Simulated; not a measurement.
# La2Au2Ge2, PBE: a self-consistent calculation at fixed positions

Program: an electronic-structure code (development build), plane waves with its own PAW datasets. The cell is disordered. It was generated, and needn't be a real material.

## Input

Lengths are in Å, energies in eV and positions fractional. Keys for the starting density, mixing and convergence are left out.

```yaml
crystal:
  lattice:
    - [5.058732, 1.173681, 0.156019]
    - [0.222688, 4.626288, -1.737033]
    - [-3.167489, 2.840563, 4.638125]
  atoms:
    - { symbol: La, position: [0.387073, 0.883462, 0.807987] }
    - { symbol: La, position: [0.780381, 0.195521, 0.216024] }
    - { symbol: Au, position: [0.13721, 0.562234, 0.446549] }
    - { symbol: Au, position: [0.12788, 0.505323, 0.035743] }
    - { symbol: Ge, position: [0.781038, 0.458569, 0.608549] }
    - { symbol: Ge, position: [0.405277, 0.904891, 0.343277] }
kpoints:
  mp_grid: { grid: [4, 4, 3], shift: [0.5, 0.5, 0.5] }
magnetization:
  spin_polarized: false
scf:
  occupations: { method: fermi_dirac }
  lower_state_search: "off"
hamiltonian:
  pseudopotentials: { kind: paw }
  xc: pbe
basis:
  ecutwfc: 420
```

## Result

- Free energy: -47390.7363 eV per cell, -7898.4561 eV per atom (its zero depends on the PAW datasets)
- Energy extrapolated to zero smearing: -47390.6533 eV per cell
- Valence electrons: 88
- k-points at the start of the run: 24
- Spin: not polarised

Electrons near each atom are the smooth valence density's integral over a sphere (radii in Å: La 1.40, Au 1.40, Ge 1.40). The spheres may overlap, only waves up to 11 Å⁻¹ are summed, and the values aren't ionic charges.

| Atom | Electrons |
|---|---|
| La 1 | 8.26 |
| La 2 | 8.35 |
| Au 3 | 18.06 |
| Au 4 | 17.95 |
| Ge 5 | 13.01 |
| Ge 6 | 13.10 |

Long-wave Fourier components of the smooth valence density, as the integral over the cell of the density times exp(-iG·r), in electrons:

| h k l | d, Å | Re | Im |
|---|---|---|---|
| 0 0 1 | 5.664 | -11.5 | -12.0 |
| 0 1 0 | 4.638 | -23.8 | 8.07 |
| 1 0 -1 | 4.627 | 11.3 | -3.03 |
| 1 0 0 | 4.579 | 9.29 | -15.5 |
| 0 1 1 | 4.144 | 3.31 | -10.5 |
| 1 1 0 | 3.955 | -12.3 | -2.25 |
| 1 1 -1 | 3.484 | -12.4 | 8.08 |
| 0 1 -1 | 3.209 | 1.95 | 0.02 |
| 1 -1 -1 | 3.100 | -2.89 | -0.23 |
| 1 1 1 | 3.045 | 6.49 | 11.2 |
| 1 0 -2 | 3.042 | -1.09 | -2.10 |
| 1 0 1 | 3.001 | -6.24 | -4.36 |
| 1 -1 0 | 2.835 | -38.0 | 6.25 |
| 0 0 2 | 2.832 | 11.0 | 2.36 |

This state isn't known to be the ground state.
